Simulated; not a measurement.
# Sc10Pb6, a composed functional: a self-consistent calculation at fixed positions

Program: an electronic-structure code (development build), plane waves with its own PAW datasets. The cell is strained, with displaced atoms. It was generated, and needn't be a real material.

## Input

Lengths are in Å, energies in eV and positions fractional. Keys for the starting density, mixing and convergence are left out.

```yaml
crystal:
  lattice:
    - [8.158052, 0.002214, 0.005081]
    - [-4.077109, 7.036307, 0.009931]
    - [0.003695, 0.010474, 5.947315]
  atoms:
    - { symbol: Sc, position: [0.309725, 0.628673, 0.00765] }
    - { symbol: Sc, position: [0.678024, 0.339452, 0.501444] }
    - { symbol: Sc, position: [0.674714, 0.354095, 0.001407] }
    - { symbol: Sc, position: [0.356861, 0.684296, 0.542034] }
    - { symbol: Pb, position: [0.616461, 0.010641, 0.289099] }
    - { symbol: Pb, position: [0.645091, 0.603498, 0.758011] }
    - { symbol: Pb, position: [0.01006, 0.606289, 0.252402] }
    - { symbol: Pb, position: [0.396091, 0.01153, 0.758073] }
    - { symbol: Pb, position: [0.392625, 0.386419, 0.271003] }
    - { symbol: Pb, position: [0.022339, 0.401707, 0.709019] }
    - { symbol: Sc, position: [0.278551, 0.98982, 0.233106] }
    - { symbol: Sc, position: [0.219568, 0.207428, 0.780093] }
    - { symbol: Sc, position: [0.026597, 0.253609, 0.243074] }
    - { symbol: Sc, position: [0.774285, 0.017484, 0.7493] }
    - { symbol: Sc, position: [0.798244, 0.787636, 0.276525] }
    - { symbol: Sc, position: [0.997043, 0.76648, 0.774103] }
kpoints:
  mp_grid: { grid: [3, 3, 3], shift: [0.5, 0.5, 0.5] }
magnetization:
  spin_polarized: false
scf:
  occupations: { method: fermi_dirac, width: 0.0707 }
  lower_state_search: "off"
hamiltonian:
  pseudopotentials: { kind: paw }
  xc: { exchange: { slater: 0.41, rpbe: 0.59 }, correlation: lyp }
basis:
  ecutwfc: 420
```

## Result

- Free energy: -91525.7305 eV per cell, -5720.3582 eV per atom (its zero depends on the PAW datasets)
- Energy extrapolated to zero smearing: -91525.6356 eV per cell
- Valence electrons: 194
- k-points at the start of the run: 14
- Spin: not polarised

Electrons near each atom are the smooth valence density's integral over a sphere (radii in Å: Sc 1.40, Pb 1.40). The spheres may overlap, only waves up to 11 Å⁻¹ are summed, and the values aren't ionic charges.

| Atom | Electrons |
|---|---|
| Sc 1 | 9.74 |
| Sc 2 | 9.84 |
| Sc 3 | 9.79 |
| Sc 4 | 9.76 |
| Pb 5 | 12.48 |
| Pb 6 | 12.53 |
| Pb 7 | 12.50 |
| Pb 8 | 12.49 |
| Pb 9 | 12.45 |
| Pb 10 | 12.51 |
| Sc 11 | 9.67 |
| Sc 12 | 9.63 |
| Sc 13 | 9.66 |
| Sc 14 | 9.57 |
| Sc 15 | 9.52 |
| Sc 16 | 9.72 |

Long-wave Fourier components of the smooth valence density, as its integral over the cell times exp(-iG·r), in electrons:

| h k l | d, Å | Re | Im |
|---|---|---|---|
| 1 0 0 | 7.060 | -6.06 | -0.64 |
| 1 -1 0 | 7.056 | -11.6 | -3.56 |
| 0 1 0 | 7.037 | -10.9 | -2.28 |
| 0 0 1 | 5.947 | -3.11 | 1.95 |
| 1 0 1 | 4.555 | 1.00 | -4.53 |
| 0 1 1 | 4.550 | -2.85 | 0.47 |
| 1 -1 -1 | 4.549 | 2.94 | -8.04 |
| 1 -1 1 | 4.546 | 5.23 | -3.13 |
| 1 0 -1 | 4.542 | 4.20 | -6.96 |
| 0 1 -1 | 4.535 | 0.44 | -0.53 |
| 2 -1 0 | 4.079 | 1.42 | 8.20 |
| 1 1 0 | 4.068 | -11.9 | 2.65 |
| 1 -2 0 | 4.066 | -9.66 | 0.18 |
| 2 0 0 | 3.530 | -7.63 | 0.66 |

This state isn't known to be the ground state.
